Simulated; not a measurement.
# Mg4Pt2Si2, r2SCAN: a self-consistent calculation at fixed positions

Program: an electronic-structure code (development build), plane waves with its own PAW datasets. The cell matches entry 9007784 of the Crystallography Open Database, at 0.961 times its volume per atom.

## Input

Lengths are in Å, energies in eV and positions fractional. Keys for the starting density, mixing and convergence are left out.

```yaml
crystal:
  lattice:
    - [4.19734889, 0.0, 0.0]
    - [-2.09867444, 3.63500872, 0.0]
    - [0.0, 0.0, 8.42824499]
  atoms:
    - { symbol: Mg, position: [0.33333, 0.66667, 0.5782] }
    - { symbol: Mg, position: [0.66666, 0.33333, 0.0782] }
    - { symbol: Mg, position: [0.33333, 0.66667, 0.9218] }
    - { symbol: Mg, position: [0.66667, 0.33334, 0.4218] }
    - { symbol: Pt, position: [0.33333, 0.66667, 0.25] }
    - { symbol: Pt, position: [0.66666, 0.33333, 0.75] }
    - { symbol: Si, position: [0.0, 0.0, 0.25] }
    - { symbol: Si, position: [0.0, 0.0, 0.75] }
kpoints:
  mp_grid: { grid: [5, 5, 2], shift: [0.0, 0.0, 0.0] }
magnetization:
  spin_polarized: false
scf:
  occupations: { method: fermi_dirac }
  lower_state_search: "off"
hamiltonian:
  pseudopotentials: { kind: paw }
  xc: r2scan
basis:
  ecutwfc: 500
```

## Result

- Free energy: -34062.4650 eV per cell, -4257.8081 eV per atom (its zero depends on the PAW datasets)
- Energy extrapolated to zero smearing: -34062.4254 eV per cell
- Valence electrons: 84
- k-points at the start of the run: 10
- Spin: not polarised

Electrons near each atom are the smooth valence density's integral over a sphere (radii in Å: Mg 1.40, Pt 1.40, Si 1.40). The spheres may overlap, only waves up to 11 Å⁻¹ are summed, and the values aren't ionic charges.

| Atom | Electrons |
|---|---|
| Mg 1 | 9.19 |
| Mg 2 | 9.19 |
| Mg 3 | 9.19 |
| Mg 4 | 9.19 |
| Pt 5 | 17.36 |
| Pt 6 | 17.36 |
| Si 7 | 3.64 |
| Si 8 | 3.64 |

Long-wave Fourier components of the smooth valence density, as its integral over the cell times exp(-iG·r), in electrons:

| h k l | d, Å | Re | Im |
|---|---|---|---|
| 0 0 2 | 4.214 | -14.0 | 0.00 |
| 0 1 0 | 3.635 | -24.8 | 0.00 |
| 1 0 0 | 3.635 | -24.8 | 0.00 |
| 1 -1 0 | 3.635 | -24.8 | 0.00 |
| 0 1 1 | 3.338 | 8.54 | 0.00 |
| 0 1 -1 | 3.338 | -8.54 | 0.00 |
| 1 0 1 | 3.338 | -8.54 | 0.00 |
| 1 0 -1 | 3.338 | 8.54 | 0.00 |
| 1 -1 1 | 3.338 | 8.54 | 0.00 |
| 1 -1 -1 | 3.338 | -8.54 | 0.00 |
| 0 1 2 | 2.752 | 0.81 | 0.00 |
| 0 1 -2 | 2.752 | 0.81 | 0.00 |
| 1 0 2 | 2.752 | 0.81 | 0.00 |
| 1 0 -2 | 2.752 | 0.81 | 0.00 |

This state isn't known to be the ground state.
